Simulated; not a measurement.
# InPd2S4Ba, PBE: a self-consistent calculation at fixed positions

Program: an electronic-structure code (development build), plane waves with its own PAW datasets. The cell is a known structure type with other elements put in, at an estimated volume. It was generated, and needn't be a real material.

## Input

Lengths are in Å, energies in eV and positions fractional. Keys for the starting density, mixing and convergence are left out.

```yaml
crystal:
  lattice:
    - [-3.36663153, 3.36663153, 3.95288295]
    - [3.36663153, -3.36663153, 3.95288295]
    - [3.36663153, 3.36663153, -3.95288295]
  atoms:
    - { symbol: In, position: [0.5, 0.5, 0.0] }
    - { symbol: Pd, position: [0.75, 0.25, 0.5], spin: 1, spin_axis: [-0.10719, 0.82701, -0.55187] }
    - { symbol: Pd, position: [0.25, 0.75, 0.5], spin: 1, spin_axis: [-0.53141, 0.52499, 0.66482] }
    - { symbol: S, position: [0.5323, 0.5323, 0.3766] }
    - { symbol: S, position: [0.4677, 0.8443, 0.0] }
    - { symbol: S, position: [0.1557, 0.1557, 0.6234] }
    - { symbol: S, position: [0.8443, 0.4677, 0.0] }
    - { symbol: Ba, position: [0.0, 0.0, 0.0] }
kpoints:
  mp_grid: { grid: [4, 4, 4], shift: [0.5, 0.5, 0.5] }
magnetization:
  noncollinear: true
  spin_orbit: false
scf:
  occupations: { method: fermi_dirac }
hamiltonian:
  pseudopotentials: { kind: paw }
  xc: pbe
basis:
  ecutwfc: 420
```

## Result

- Free energy: -29104.7646 eV per cell, -3638.0956 eV per atom (its zero depends on the PAW datasets)
- Energy extrapolated to zero smearing: -29104.6943 eV per cell
- Valence electrons: 83
- k-points at the start of the run: 64 (the crystal's symmetry wasn't imposed)
- Spin: spinor wavefunctions, with every site's spin moment under 0.01 μB

Electrons near each atom are the smooth valence density's integral over a sphere (radii in Å: In 1.40, Pd 1.40, S 1.32, Ba 1.40). The spheres may overlap, only waves up to 11 Å⁻¹ are summed, and the values aren't ionic charges.

| Atom | Electrons |
|---|---|
| In 1 | 12.46 |
| Pd 2 | 17.08 |
| Pd 3 | 17.08 |
| S 4 | 5.50 |
| S 5 | 5.50 |
| S 6 | 5.50 |
| S 7 | 5.50 |
| Ba 8 | 7.36 |

Long-wave Fourier components of the smooth valence density, as its integral over the cell times exp(-iG·r), in electrons:

| h k l | d, Å | Re | Im |
|---|---|---|---|
| 0 1 0 | 5.126 | -7.69 | 0.00 |
| 0 1 -1 | 5.126 | -7.69 | 0.00 |
| 1 0 0 | 5.126 | -7.69 | 0.00 |
| 1 0 -1 | 5.126 | -7.69 | 0.00 |
| 0 0 1 | 4.761 | -11.1 | 0.00 |
| 1 -1 0 | 4.761 | -11.1 | 0.00 |
| 1 1 -1 | 3.953 | -19.0 | 0.00 |
| 1 -1 1 | 3.367 | 28.7 | 0.00 |
| 1 -1 -1 | 3.367 | 28.7 | 0.00 |
| 0 2 -1 | 3.041 | 33.9 | 8.59 |
| 1 1 0 | 3.041 | 33.9 | -8.59 |
| 1 1 -2 | 3.041 | 33.9 | -8.59 |
| 2 0 -1 | 3.041 | 33.9 | 8.59 |
| 0 1 1 | 2.814 | -2.73 | 5.09 |

This state isn't known to be the ground state.
